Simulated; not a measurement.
# O2TeLa2, HSE06: a self-consistent calculation at fixed positions

Program: an electronic-structure code (development build), plane waves with its own PAW datasets. The cell is a known structure type with other elements put in, then strained and with its atoms displaced. It was generated, and needn't be a real material.

## Input

Lengths are in Å, energies in eV and positions fractional. Keys for the starting density, mixing and convergence are left out.

```yaml
crystal:
  lattice:
    - [0.009378, 4.104506, -0.004394]
    - [4.099489, 0.009378, -0.002935]
    - [2.059076, 2.063892, -6.519096]
  atoms:
    - { symbol: O, position: [0.237339, 0.731671, 0.504866] }
    - { symbol: O, position: [0.758888, 0.255316, 0.496089] }
    - { symbol: Te, position: [0.017419, 0.01466, 0.005324] }
    - { symbol: La, position: [0.333114, 0.346063, 0.313172] }
    - { symbol: La, position: [0.670671, 0.67832, 0.682612] }
kpoints:
  mp_grid: { grid: [3, 3, 2], shift: [0, 0, 0] }
magnetization:
  spin_polarized: false
scf:
  occupations: { method: fermi_dirac }
hamiltonian:
  pseudopotentials: { kind: paw }
  xc: hse06
basis:
  ecutwfc: 420
```

## Result

The hybrid ran on the mesh above. Its free energy and density were then corrected to a 5×5×3 mesh, by adding the change that a PBE run showed between the two meshes.

- Free energy: -20638.4968 eV per cell, -4127.6994 eV per atom (its zero depends on the PAW datasets)
- Valence electrons: 50
- k-points at the start of the run: 10
- Spin: not polarised

Electrons near each atom are the smooth valence density's integral over a sphere (radii in Å: O 0.95, Te 1.40, La 1.40). The spheres may overlap, only waves up to 11 Å⁻¹ are summed, and the values aren't ionic charges.

| Atom | Electrons |
|---|---|
| O 1 | 5.75 |
| O 2 | 5.75 |
| Te 3 | 14.22 |
| La 4 | 8.21 |
| La 5 | 8.23 |

Long-wave Fourier components of the smooth valence density, as the integral over the cell of the density times exp(-iG·r), in electrons:

| h k l | d, Å | Re | Im |
|---|---|---|---|
| 0 0 1 | 6.515 | -4.17 | -0.53 |
| 1 0 1 | 3.917 | 4.06 | -1.68 |
| 1 0 0 | 3.913 | 6.60 | -1.20 |
| 0 1 1 | 3.912 | 5.16 | -1.01 |
| 0 1 0 | 3.909 | 4.97 | -0.66 |
| 0 0 2 | 3.258 | 13.5 | -0.91 |
| 1 0 2 | 2.986 | 17.1 | -1.54 |
| 0 1 2 | 2.983 | 16.9 | -1.88 |
| 1 0 -1 | 2.980 | 16.4 | -0.93 |
| 0 1 -1 | 2.979 | 18.2 | -1.21 |
| 1 1 1 | 2.907 | 7.43 | -3.14 |
| 1 -1 0 | 2.894 | 7.60 | 0.59 |
| 1 1 2 | 2.657 | 14.6 | -1.69 |
| 1 1 0 | 2.652 | 13.2 | -0.93 |

This state isn't known to be the ground state.
